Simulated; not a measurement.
# Se6, PBE: a self-consistent calculation at fixed positions

Program: an electronic-structure code (development build), plane waves with its own PAW datasets. The cell is a known structure type with other elements put in, at an estimated volume. It was generated, and needn't be a real material.

## Input

Lengths are in Å, energies in eV and positions fractional. Keys for the starting density, mixing and convergence are left out.

```yaml
crystal:
  lattice:
    - [5.699745, 3.290753, 1.491198]
    - [-5.699745, 3.290753, 1.491198]
    - [0.0, -6.581495, 1.491198]
  atoms:
    - { symbol: Se, position: [0.5845, 0.351, 0.2465] }
    - { symbol: Se, position: [0.2465, 0.5845, 0.351] }
    - { symbol: Se, position: [0.351, 0.2465, 0.5845] }
    - { symbol: Se, position: [0.4155, 0.649, 0.7535] }
    - { symbol: Se, position: [0.7535, 0.4155, 0.649] }
    - { symbol: Se, position: [0.649, 0.7535, 0.4155] }
kpoints:
  mp_grid: { grid: [5, 5, 5], shift: [0.5, 0.5, 0.5] }
magnetization:
  spin_polarized: false
scf:
  occupations: { method: fermi_dirac }
  lower_state_search: "off"
hamiltonian:
  pseudopotentials: { kind: paw }
  xc: pbe
basis:
  ecutwfc: 420
```

## Result

- Free energy: -32812.5756 eV per cell, -5468.7626 eV per atom (its zero depends on the PAW datasets)
- Energy extrapolated to zero smearing: -32812.5755 eV per cell
- Valence electrons: 96
- k-points at the start of the run: 23
- Spin: not polarised

Electrons near each atom are the smooth valence density's integral over a sphere (radii in Å: Se 1.40). The spheres may overlap, only waves up to 11 Å⁻¹ are summed, and the values aren't ionic charges.

| Atom | Electrons |
|---|---|
| Se 1 | 15.32 |
| Se 2 | 15.32 |
| Se 3 | 15.32 |
| Se 4 | 15.32 |
| Se 5 | 15.32 |
| Se 6 | 15.32 |

Long-wave Fourier components of the smooth valence density, as its integral over the cell times exp(-iG·r), in electrons:

| h k l | d, Å | Re | Im |
|---|---|---|---|
| 0 1 -1 | 5.700 | 10.5 | 0.00 |
| 1 0 -1 | 5.700 | 10.5 | 0.00 |
| 1 -1 0 | 5.700 | 10.5 | 0.00 |
| 0 1 0 | 4.075 | -36.2 | 0.00 |
| 1 0 0 | 4.075 | -36.2 | 0.00 |
| 0 0 1 | 4.075 | -36.2 | 0.00 |
| 1 1 -1 | 3.315 | -8.27 | 0.00 |
| 1 -1 1 | 3.315 | -8.27 | 0.00 |
| 1 -1 -1 | 3.315 | -8.27 | 0.00 |
| 1 1 -2 | 3.291 | -26.2 | 0.00 |
| 1 -2 1 | 3.291 | -26.2 | 0.00 |
| 2 -1 -1 | 3.291 | -26.2 | 0.00 |
| 0 1 -2 | 2.865 | 47.4 | 0.00 |
| 0 2 -1 | 2.865 | 6.14 | 0.00 |

This state isn't known to be the ground state.
